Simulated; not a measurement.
# Zn4, r2SCAN: a self-consistent calculation at fixed positions

Program: an electronic-structure code (development build), plane waves with its own PAW datasets. The cell is strained, with displaced atoms. It was generated, and needn't be a real material.

## Input

Lengths are in Å, energies in eV and positions fractional. Keys for the starting density, mixing and convergence are left out.

```yaml
crystal:
  lattice:
    - [4.018901, 2.314446, -0.057202]
    - [-1.297795, 2.24198, 0.035847]
    - [2.571982, 0.063209, 4.773192]
  atoms:
    - { symbol: Zn, position: [0.049585, 0.652426, 0.261945] }
    - { symbol: Zn, position: [0.541531, 0.158622, 0.280154] }
    - { symbol: Zn, position: [0.453346, 0.919588, 0.755407] }
    - { symbol: Zn, position: [0.999555, 0.440393, 0.744197] }
kpoints:
  mp_grid: { grid: [4, 7, 4], shift: [0.5, 0.5, 0.5] }
magnetization:
  spin_polarized: false
scf:
  occupations: { method: fermi_dirac }
  lower_state_search: "off"
hamiltonian:
  pseudopotentials: { kind: paw }
  xc: r2scan
basis:
  ecutwfc: 500
```

## Result

- Free energy: -13302.4517 eV per cell, -3325.6129 eV per atom (its zero depends on the PAW datasets)
- Energy extrapolated to zero smearing: -13302.4318 eV per cell
- Valence electrons: 48
- k-points at the start of the run: 56
- Spin: not polarised

Electrons near each atom are the smooth valence density's integral over a sphere (radii in Å: Zn 1.40). The spheres may overlap, only waves up to 11 Å⁻¹ are summed, and the values aren't ionic charges.

| Atom | Electrons |
|---|---|
| Zn 1 | 11.40 |
| Zn 2 | 11.44 |
| Zn 3 | 11.42 |
| Zn 4 | 11.44 |

Long-wave Fourier components of the smooth valence density, as its integral over the cell times exp(-iG·r), in electrons:

| h k l | d, Å | Re | Im |
|---|---|---|---|
| 0 0 1 | 4.817 | -2.73 | 0.20 |
| 1 0 0 | 4.219 | 0.28 | -3.30 |
| 1 0 1 | 4.138 | 2.70 | 0.07 |
| 1 0 -1 | 2.671 | -1.53 | -0.62 |
| 1 0 2 | 2.610 | -0.91 | -0.02 |
| 0 1 0 | 2.518 | -0.67 | 0.74 |
| 0 1 -1 | 2.484 | 0.99 | 1.06 |
| 0 0 2 | 2.409 | -28.8 | 3.79 |
| 2 0 1 | 2.318 | -13.3 | 2.32 |
| 1 -1 1 | 2.263 | -11.4 | -1.53 |
| 1 1 0 | 2.259 | -15.6 | 5.75 |
| 2 0 0 | 2.110 | 23.3 | -3.47 |
| 1 -1 0 | 2.077 | -22.5 | -4.57 |
| 2 0 2 | 2.069 | -20.9 | 5.92 |

This state isn't known to be the ground state.
